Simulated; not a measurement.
# Co2S8Mo6, PBE: a self-consistent calculation at fixed positions

Program: an electronic-structure code (development build), plane waves with its own PAW datasets. The cell is a known structure type with other elements put in, then strained and with its atoms displaced. It was generated, and needn't be a real material.

## Input

Lengths are in Å, energies in eV and positions fractional. Keys for the starting density, mixing and convergence are left out.

```yaml
crystal:
  lattice:
    - [6.308947, -0.047049, -0.092192]
    - [-0.1924, 6.260823, 0.036448]
    - [-0.89229, -0.6284, 6.140288]
  atoms:
    - { symbol: Co, position: [0.083091, 0.997229, 0.852381] }
    - { symbol: Co, position: [0.918855, 0.992049, 0.14469] }
    - { symbol: S, position: [0.125069, 0.727396, 0.372872] }
    - { symbol: S, position: [0.882388, 0.238473, 0.635003] }
    - { symbol: S, position: [0.224472, 0.198204, 0.194845] }
    - { symbol: S, position: [0.775798, 0.793288, 0.810093] }
    - { symbol: S, position: [0.386383, 0.124039, 0.693871] }
    - { symbol: S, position: [0.620009, 0.883188, 0.286331] }
    - { symbol: S, position: [0.712448, 0.347784, 0.125958] }
    - { symbol: S, position: [0.293519, 0.622019, 0.859785] }
    - { symbol: Mo, position: [0.217192, 0.416304, 0.53084] }
    - { symbol: Mo, position: [0.768508, 0.567219, 0.46104] }
    - { symbol: Mo, position: [0.394966, 0.533497, 0.206776] }
    - { symbol: Mo, position: [0.614152, 0.449947, 0.777474] }
    - { symbol: Mo, position: [0.558501, 0.23055, 0.414959] }
    - { symbol: Mo, position: [0.444765, 0.778464, 0.587141] }
kpoints:
  mp_grid: { grid: [3, 3, 3], shift: [0.0, 0.5, 0.0] }
magnetization:
  spin_polarized: false
scf:
  occupations: { method: fermi_dirac }
  lower_state_search: "off"
hamiltonian:
  pseudopotentials: { kind: paw }
  xc: pbe
basis:
  ecutwfc: 420
```

## Result

- Free energy: -47209.3186 eV per cell, -2950.5824 eV per atom (its zero depends on the PAW datasets)
- Energy extrapolated to zero smearing: -47209.0949 eV per cell
- Valence electrons: 166
- k-points at the start of the run: 14
- Spin: not polarised

Electrons near each atom are the smooth valence density's integral over a sphere (radii in Å: Co 1.39, S 1.32, Mo 1.40). The spheres may overlap, only waves up to 11 Å⁻¹ are summed, and the values aren't ionic charges.

| Atom | Electrons |
|---|---|
| Co 1 | 16.74 |
| Co 2 | 16.79 |
| S 3 | 5.79 |
| S 4 | 5.71 |
| S 5 | 5.81 |
| S 6 | 5.77 |
| S 7 | 5.88 |
| S 8 | 5.70 |
| S 9 | 5.78 |
| S 10 | 5.83 |
| Mo 11 | 13.36 |
| Mo 12 | 13.33 |
| Mo 13 | 13.35 |
| Mo 14 | 13.44 |
| Mo 15 | 13.76 |
| Mo 16 | 13.54 |

Long-wave Fourier components of the smooth valence density, as its integral over the cell times exp(-iG·r), in electrons:

| h k l | d, Å | Re | Im |
|---|---|---|---|
| 0 1 0 | 6.229 | -6.27 | -2.10 |
| 1 0 0 | 6.223 | -11.0 | 0.80 |
| 0 0 1 | 6.130 | -19.0 | 0.19 |
| 1 0 -1 | 4.767 | 16.7 | -0.14 |
| 0 1 -1 | 4.600 | 28.5 | 0.92 |
| 1 -1 0 | 4.525 | 31.3 | -1.18 |
| 1 1 0 | 4.290 | 33.1 | 0.96 |
| 0 1 1 | 4.170 | 20.9 | 2.29 |
| 1 0 1 | 4.053 | 27.8 | 0.38 |
| 1 1 -1 | 3.852 | 3.10 | 0.82 |
| 1 -1 -1 | 3.723 | 11.6 | 1.26 |
| 1 -1 1 | 3.563 | 32.7 | -0.58 |
| 1 1 1 | 3.253 | 45.5 | 2.40 |
| 0 2 0 | 3.115 | 23.0 | 3.48 |

This state isn't known to be the ground state.
